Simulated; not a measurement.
# Cl2Lu2O8Bi4, a composed functional: a self-consistent calculation at fixed positions

Program: an electronic-structure code (development build), plane waves with its own PAW datasets. The cell is a slab in vacuum. It was generated, and needn't be a real material.

## Input

Lengths are in Å, energies in eV and positions fractional. Keys for the starting density, mixing and convergence are left out.

```yaml
crystal:
  lattice:
    - [8.98457, 0.0, 0.0]
    - [0.103178, 3.692126, 0.0]
    - [0.0, 0.0, 23.22278966]
  atoms:
    - { symbol: Cl, position: [0.490532, 0.939837, 0.46108782] }
    - { symbol: Cl, position: [0.528288, 0.890648, 0.62441661] }
    - { symbol: Lu, position: [0.019993, 0.05452, 0.45433878] }
    - { symbol: Lu, position: [0.045499, 0.000886, 0.63398024] }
    - { symbol: O, position: [0.868869, 0.456699, 0.45449864] }
    - { symbol: O, position: [0.878926, 0.571835, 0.61753421] }
    - { symbol: O, position: [0.823528, 0.954611, 0.36601977] }
    - { symbol: O, position: [0.873241, 0.887125, 0.54237865] }
    - { symbol: O, position: [0.163663, 0.484853, 0.45577754] }
    - { symbol: O, position: [0.208106, 0.322418, 0.61738512] }
    - { symbol: O, position: [0.168794, 0.9809, 0.38397497] }
    - { symbol: O, position: [0.177978, 0.948429, 0.53447329] }
    - { symbol: Bi, position: [0.684436, 0.456633, 0.37644152] }
    - { symbol: Bi, position: [0.754997, 0.346527, 0.53352571] }
    - { symbol: Bi, position: [0.288059, 0.450007, 0.39452014] }
    - { symbol: Bi, position: [0.34061, 0.362583, 0.54847912] }
kpoints:
  mp_grid: { grid: [2, 5, 1], shift: [0.5, 0.0, 0.0] }
magnetization:
  spin_polarized: false
scf:
  occupations: { method: fermi_dirac }
  lower_state_search: "off"
hamiltonian:
  pseudopotentials: { kind: paw }
  xc: { exchange: { rpw86: 0.13, rpbe: 0.87 }, correlation: pbe }
efield:
  axis: 3
  dipole_correction: true
basis:
  ecutwfc: 420
```

## Result

- Free energy: -85917.1147 eV per cell, -5369.8197 eV per atom (its zero depends on the PAW datasets)
- Energy extrapolated to zero smearing: -85917.0427 eV per cell
- Valence electrons: 172
- k-points at the start of the run: 5
- Spin: not polarised

Electrons near each atom are the smooth valence density's integral over a sphere (radii in Å: Cl 1.28, Lu 1.40, O 0.95, Bi 1.40). The spheres may overlap, only waves up to 11 Å⁻¹ are summed, and the values aren't ionic charges.

| Atom | Electrons |
|---|---|
| Cl 1 | 6.25 |
| Cl 2 | 6.16 |
| Lu 3 | 23.33 |
| Lu 4 | 22.98 |
| O 5 | 5.76 |
| O 6 | 5.54 |
| O 7 | 5.54 |
| O 8 | 5.71 |
| O 9 | 5.93 |
| O 10 | 5.79 |
| O 11 | 5.76 |
| O 12 | 5.63 |
| Bi 13 | 12.64 |
| Bi 14 | 12.94 |
| Bi 15 | 13.34 |
| Bi 16 | 12.83 |

Long-wave Fourier components of the smooth valence density, as its integral over the cell times exp(-iG·r), in electrons:

| h k l | d, Å | Re | Im |
|---|---|---|---|
| 0 0 1 | 23.223 | -143 | 1.94 |
| 0 0 2 | 11.611 | 73.4 | 0.20 |
| 1 0 0 | 8.981 | 42.3 | -10.7 |
| 1 0 1 | 8.377 | -29.2 | 19.5 |
| 1 0 -1 | 8.377 | -40.6 | -0.95 |
| 0 0 3 | 7.741 | -1.97 | -6.90 |
| 1 0 2 | 7.104 | 11.6 | -15.3 |
| 1 0 -2 | 7.104 | 22.8 | 4.86 |
| 1 0 3 | 5.864 | -1.22 | -3.94 |
| 1 0 -3 | 5.864 | 1.48 | 2.45 |
| 0 0 4 | 5.806 | -36.7 | 14.2 |
| 1 0 4 | 4.876 | 2.41 | 29.5 |
| 1 0 -4 | 4.876 | -18.1 | -15.9 |
| 0 0 5 | 4.645 | 33.3 | -16.8 |

This state isn't known to be the ground state.
